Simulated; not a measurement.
# Na4Yb4Se8, a composed functional: a self-consistent calculation at fixed positions

Program: an electronic-structure code (development build), plane waves with its own PAW datasets. The cell is a slab in vacuum. It was generated, and needn't be a real material.

## Input

Lengths are in Å, energies in eV and positions fractional. Keys for the starting density, mixing and convergence are left out.

```yaml
crystal:
  lattice:
    - [7.468828, 0.0, 0.0]
    - [-1.120448, 3.87985, 0.0]
    - [0.0, 0.0, 29.2061987]
  atoms:
    - { symbol: Na, position: [0.929478, 0.338752, 0.32244153] }
    - { symbol: Na, position: [0.835206, 0.797834, 0.45095274] }
    - { symbol: Na, position: [0.793877, 0.289492, 0.5569868] }
    - { symbol: Na, position: [0.660482, 0.805813, 0.68394796] }
    - { symbol: Yb, position: [0.447895, 0.614933, 0.29103411] }
    - { symbol: Yb, position: [0.400763, 0.052387, 0.3938995] }
    - { symbol: Yb, position: [0.262388, 0.47742, 0.50480087] }
    - { symbol: Yb, position: [0.195983, 0.979856, 0.61436362] }
    - { symbol: Se, position: [0.638321, 0.586059, 0.36336854] }
    - { symbol: Se, position: [0.526441, 0.172726, 0.46906545] }
    - { symbol: Se, position: [0.479468, 0.635791, 0.59505658] }
    - { symbol: Se, position: [0.343174, 0.993374, 0.70896589] }
    - { symbol: Se, position: [0.21408, 0.989556, 0.29670929] }
    - { symbol: Se, position: [0.14789, 0.446751, 0.41327012] }
    - { symbol: Se, position: [0.042128, 0.948772, 0.53028096] }
    - { symbol: Se, position: [0.963946, 0.345686, 0.65790142] }
kpoints:
  mp_grid: { grid: [3, 5, 1], shift: [0.0, 0.0, 0.0] }
magnetization:
  spin_polarized: false
scf:
  occupations: { method: fermi_dirac, width: 0.0766 }
  lower_state_search: "off"
hamiltonian:
  pseudopotentials: { kind: paw }
  xc:
    exchange: { pbe: { weight: 1.0, kappa: 1.109, mu: 0.128 } }
    correlation: pbe
efield:
  axis: 3
  dipole_correction: true
basis:
  ecutwfc: 420
```

## Result

- Free energy: -103976.5418 eV per cell, -6498.5339 eV per atom (its zero depends on the PAW datasets)
- Energy extrapolated to zero smearing: -103976.2763 eV per cell
- Valence electrons: 260
- k-points at the start of the run: 8
- Spin: not polarised

Electrons near each atom are the smooth valence density's integral over a sphere (radii in Å: Na 1.40, Yb 1.40, Se 1.40). The spheres may overlap, only waves up to 11 Å⁻¹ are summed, and the values aren't ionic charges.

| Atom | Electrons |
|---|---|
| Na 1 | 8.21 |
| Na 2 | 8.27 |
| Na 3 | 8.28 |
| Na 4 | 8.25 |
| Yb 5 | 22.24 |
| Yb 6 | 22.31 |
| Yb 7 | 22.14 |
| Yb 8 | 21.97 |
| Se 9 | 15.21 |
| Se 10 | 15.23 |
| Se 11 | 14.96 |
| Se 12 | 14.68 |
| Se 13 | 15.13 |
| Se 14 | 15.10 |
| Se 15 | 15.31 |
| Se 16 | 14.88 |

Long-wave Fourier components of the smooth valence density, as its integral over the cell times exp(-iG·r), in electrons:

| h k l | d, Å | Re | Im |
|---|---|---|---|
| 0 0 1 | 29.206 | -177 | -18.7 |
| 0 0 2 | 14.603 | 21.0 | 11.2 |
| 0 0 3 | 9.735 | 52.0 | 8.84 |
| 0 0 4 | 7.301 | -15.7 | -9.68 |
| 1 0 0 | 7.176 | -29.6 | -64.7 |
| 1 0 1 | 6.968 | 7.84 | 67.3 |
| 1 0 -1 | 6.968 | 16.7 | 16.5 |
| 1 0 2 | 6.440 | 12.5 | -34.2 |
| 1 0 -2 | 6.440 | 16.8 | 26.3 |
| 0 0 5 | 5.841 | -27.9 | -8.77 |
| 1 0 3 | 5.776 | -3.85 | 11.7 |
| 1 0 -3 | 5.776 | -27.4 | -20.9 |
| 1 0 4 | 5.118 | -8.97 | -10.9 |
| 1 0 -4 | 5.118 | 6.98 | -8.29 |

This state isn't known to be the ground state.
